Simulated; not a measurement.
# GeBaSn2O8, r2SCAN: a self-consistent calculation at fixed positions

Program: an electronic-structure code (development build), plane waves with its own PAW datasets. The cell is a known structure type with other elements put in, then strained and with its atoms displaced. It was generated, and needn't be a real material.

## Input

Lengths are in Å, energies in eV and positions fractional. Keys for the starting density, mixing and convergence are left out.

```yaml
crystal:
  lattice:
    - [4.322843, 2.383646, 0.029035]
    - [4.355592, -2.435051, -0.107577]
    - [0.80145, -0.211161, -8.078604]
  atoms:
    - { symbol: Ge, position: [0.990273, 0.003995, 0.995542] }
    - { symbol: Ba, position: [0.991669, 0.012484, 0.500242] }
    - { symbol: Sn, position: [0.366009, 0.374004, 0.80311] }
    - { symbol: Sn, position: [0.633573, 0.626385, 0.19679] }
    - { symbol: O, position: [0.231008, 0.240658, 0.953175] }
    - { symbol: O, position: [0.763299, 0.771385, 0.049656] }
    - { symbol: O, position: [0.319838, 0.311401, 0.611469] }
    - { symbol: O, position: [0.687141, 0.680816, 0.381485] }
    - { symbol: O, position: [0.736511, 0.224381, 0.828762] }
    - { symbol: O, position: [0.76542, 0.27536, 0.174572] }
    - { symbol: O, position: [0.271635, 0.776355, 0.171304] }
    - { symbol: O, position: [0.237396, 0.722412, 0.828757] }
kpoints:
  mp_grid: { grid: [4, 4, 3], shift: [0.0, 0.5, 0.5] }
magnetization:
  spin_polarized: false
scf:
  occupations: { method: methfessel_paxton, width: 0.128 }
  lower_state_search: "off"
hamiltonian:
  pseudopotentials: { kind: paw }
  xc: r2scan
basis:
  ecutwfc: 500
```

## Result

- Free energy: -26863.8793 eV per cell, -2238.6566 eV per atom (its zero depends on the PAW datasets)
- Energy extrapolated to zero smearing: -26863.8777 eV per cell
- Valence electrons: 100
- k-points at the start of the run: 24
- Spin: not polarised

Electrons near each atom are the smooth valence density's integral over a sphere (radii in Å: Ge 1.40, Ba 1.40, Sn 1.40, O 0.95). The spheres may overlap, only waves up to 11 Å⁻¹ are summed, and the values aren't ionic charges.

| Atom | Electrons |
|---|---|
| Ge 1 | 14.27 |
| Ba 2 | 7.30 |
| Sn 3 | 17.11 |
| Sn 4 | 17.51 |
| O 5 | 6.01 |
| O 6 | 6.02 |
| O 7 | 5.87 |
| O 8 | 5.95 |
| O 9 | 6.20 |
| O 10 | 6.17 |
| O 11 | 6.18 |
| O 12 | 6.19 |

Long-wave Fourier components of the smooth valence density, as its integral over the cell times exp(-iG·r), in electrons:

| h k l | d, Å | Re | Im |
|---|---|---|---|
| 0 0 1 | 8.062 | 26.2 | 0.03 |
| 1 1 0 | 4.314 | 18.2 | 0.15 |
| 0 1 0 | 4.216 | -0.97 | -0.86 |
| 1 0 0 | 4.191 | -0.50 | 1.06 |
| 0 0 2 | 4.031 | -1.15 | 0.64 |
| 1 1 1 | 3.986 | -17.4 | 1.02 |
| 0 1 1 | 3.899 | 27.6 | 0.69 |
| 1 0 1 | 3.727 | 28.1 | 0.79 |
| 1 0 -1 | 3.710 | -16.9 | -0.08 |
| 1 1 -1 | 3.644 | 36.7 | -0.05 |
| 0 1 -1 | 3.592 | -15.9 | 0.03 |
| 1 1 2 | 3.117 | -10.8 | 1.67 |
| 0 1 2 | 3.070 | 26.4 | -0.88 |
| 1 0 2 | 2.913 | 25.0 | 1.06 |

This state isn't known to be the ground state.
